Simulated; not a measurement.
# NaBeH3, ωPBEh: a self-consistent calculation at fixed positions

Program: an electronic-structure code (development build), plane waves with its own PAW datasets. The cell is strained, with displaced atoms. It was generated, and needn't be a real material.

## Input

Lengths are in Å, energies in eV and positions fractional. Keys for the starting density, mixing and convergence are left out.

```yaml
crystal:
  lattice:
    - [3.210301, 0.034255, 0.039542]
    - [0.034255, 3.381856, -0.045465]
    - [0.039542, -0.045465, 3.277889]
  atoms:
    - { symbol: Na, position: [0.514211, 0.491003, 0.469588] }
    - { symbol: Be, position: [0.969073, 0.995439, 0.049807] }
    - { symbol: H, position: [0.003485, 0.970215, 0.502549] }
    - { symbol: H, position: [0.493902, 0.01231, 0.024191] }
    - { symbol: H, position: [0.976943, 0.460142, 0.990544] }
kpoints:
  mp_grid: { grid: [4, 4, 4], shift: [0, 0, 0] }
magnetization:
  spin_polarized: false
scf:
  occupations: { method: cold, width: 0.1581 }
hamiltonian:
  pseudopotentials: { kind: paw }
  xc: wpbeh
basis:
  ecutwfc: 420
```

## Result

The hybrid ran on the mesh above. Its free energy and density were then corrected to a 6×5×6 mesh, by adding the change that a PBE run showed between the two meshes.

- Free energy: -1627.9296 eV per cell, -325.5859 eV per atom (its zero depends on the PAW datasets)
- Valence electrons: 14
- k-points at the start of the run: 36
- Spin: not polarised

Electrons near each atom are the smooth valence density's integral over a sphere (radii in Å: Na 1.40, Be 1.31, H 0.66). The spheres may overlap, only waves up to 11 Å⁻¹ are summed, and the values aren't ionic charges.

| Atom | Electrons |
|---|---|
| Na 1 | 8.49 |
| Be 2 | 2.23 |
| H 3 | 0.73 |
| H 4 | 0.73 |
| H 5 | 0.71 |

Long-wave Fourier components of the smooth valence density, as its integral over the cell times exp(-iG·r), in electrons:

| h k l | d, Å | Re | Im |
|---|---|---|---|
| 0 1 0 | 3.380 | -5.43 | -0.51 |
| 0 0 1 | 3.276 | -5.37 | -1.64 |
| 1 0 0 | 3.209 | -5.42 | 0.84 |
| 0 1 -1 | 2.386 | 5.48 | -0.92 |
| 1 1 0 | 2.353 | 5.52 | -0.27 |
| 1 0 1 | 2.321 | 5.38 | 0.77 |
| 0 1 1 | 2.321 | 5.27 | 0.89 |
| 1 -1 0 | 2.303 | 5.33 | -0.89 |
| 1 0 -1 | 2.265 | 5.07 | -1.51 |
| 1 -1 1 | 1.917 | -6.56 | -0.07 |
| 1 1 -1 | 1.912 | -6.41 | 0.88 |
| 1 1 1 | 1.910 | -6.41 | -1.04 |
| 1 -1 -1 | 1.852 | -6.06 | 1.77 |
| 0 2 0 | 1.690 | 5.59 | 0.78 |

This state isn't known to be the ground state.
